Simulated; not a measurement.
# Hg2GeYb4, PBE +U: a self-consistent calculation at fixed positions

Program: an electronic-structure code (development build), plane waves with its own PAW datasets. The cell is a known structure type with other elements put in, at an estimated volume. It was generated, and needn't be a real material.

## Input

Lengths are in Å, energies in eV and positions fractional. Keys for the starting density, mixing and convergence are left out.

```yaml
crystal:
  lattice:
    - [0.0, 5.65844432, 0.0]
    - [5.65844432, 0.0, 0.0]
    - [2.82922216, 2.82922216, -5.60897136]
  atoms:
    - { symbol: Hg, position: [0.25, 0.75, 0.5] }
    - { symbol: Ge, position: [0.75, 0.25, 0.5] }
    - { symbol: Yb, position: [0.8816, 0.3103, 0.7628], spin: 1.0 }
    - { symbol: Yb, position: [0.6897, 0.6444, 0.2372], spin: 1.0 }
    - { symbol: Yb, position: [0.3556, 0.9269, 0.7628], spin: 1.0 }
    - { symbol: Yb, position: [0.0731, 0.1184, 0.2372], spin: 1.0 }
    - { symbol: Hg, position: [0.5, 0.5, 0.0] }
kpoints:
  mp_grid: { grid: [4, 4, 3], shift: [0.5, 0.5, 0.5] }
magnetization:
  spin_polarized: true
scf:
  occupations: { method: fermi_dirac }
hamiltonian:
  pseudopotentials: { kind: paw }
  xc: pbe
  hubbard: { projectors: atomic, sites: [{ species: Yb, l: f, u_eff: 4.52 }] }
basis:
  ecutwfc: 420
```

## Result

- Free energy: -87094.6832 eV per cell, -12442.0976 eV per atom (its zero depends on the PAW datasets)
- Energy extrapolated to zero smearing: -87094.6038 eV per cell
- Valence electrons: 150
- k-points at the start of the run: 24
- Spin: collinear
- Total spin moment of the cell: about 0.4 μB

Electrons near each atom are the smooth valence density's integral over a sphere (radii in Å: Hg 1.40, Ge 1.40, Yb 1.40). The spheres may overlap, only waves up to 11 Å⁻¹ are summed, and the values aren't ionic charges. The spin moments are the program's own, from other spheres that don't overlap.

| Atom | Electrons | Spin moment, μB |
|---|---|---|
| Hg 1 | 18.85 | 0.00 |
| Ge 2 | 13.72 | 0.01 |
| Yb 3 | 22.42 | 0.01 |
| Yb 4 | 22.42 | 0.01 |
| Yb 5 | 22.42 | 0.01 |
| Yb 6 | 22.42 | 0.01 |
| Hg 7 | 18.86 | 0.00 |

Long-wave Fourier components of the smooth valence density, as its integral over the cell times exp(-iG·r), in electrons:

| h k l | d, Å | Re | Im |
|---|---|---|---|
| 0 0 1 | 5.609 | -5.78 | 0.00 |
| 0 1 0 | 5.052 | -3.50 | -3.20 |
| 0 1 1 | 5.052 | -3.50 | 3.20 |
| 1 0 0 | 5.052 | -3.50 | 3.20 |
| 1 0 1 | 5.052 | -3.50 | -3.19 |
| 1 1 1 | 4.001 | -9.15 | 0.00 |
| 1 -1 0 | 4.001 | -9.15 | 0.00 |
| 1 1 0 | 3.257 | 37.1 | -64.0 |
| 1 1 2 | 3.257 | 37.1 | 64.0 |
| 1 -1 1 | 3.257 | 37.1 | -64.0 |
| 1 -1 -1 | 3.257 | 37.1 | 64.0 |
| 0 1 2 | 3.120 | -22.0 | 10.2 |
| 0 1 -1 | 3.120 | -22.0 | -10.2 |
| 1 0 2 | 3.120 | -22.0 | -10.2 |

This state isn't known to be the ground state.
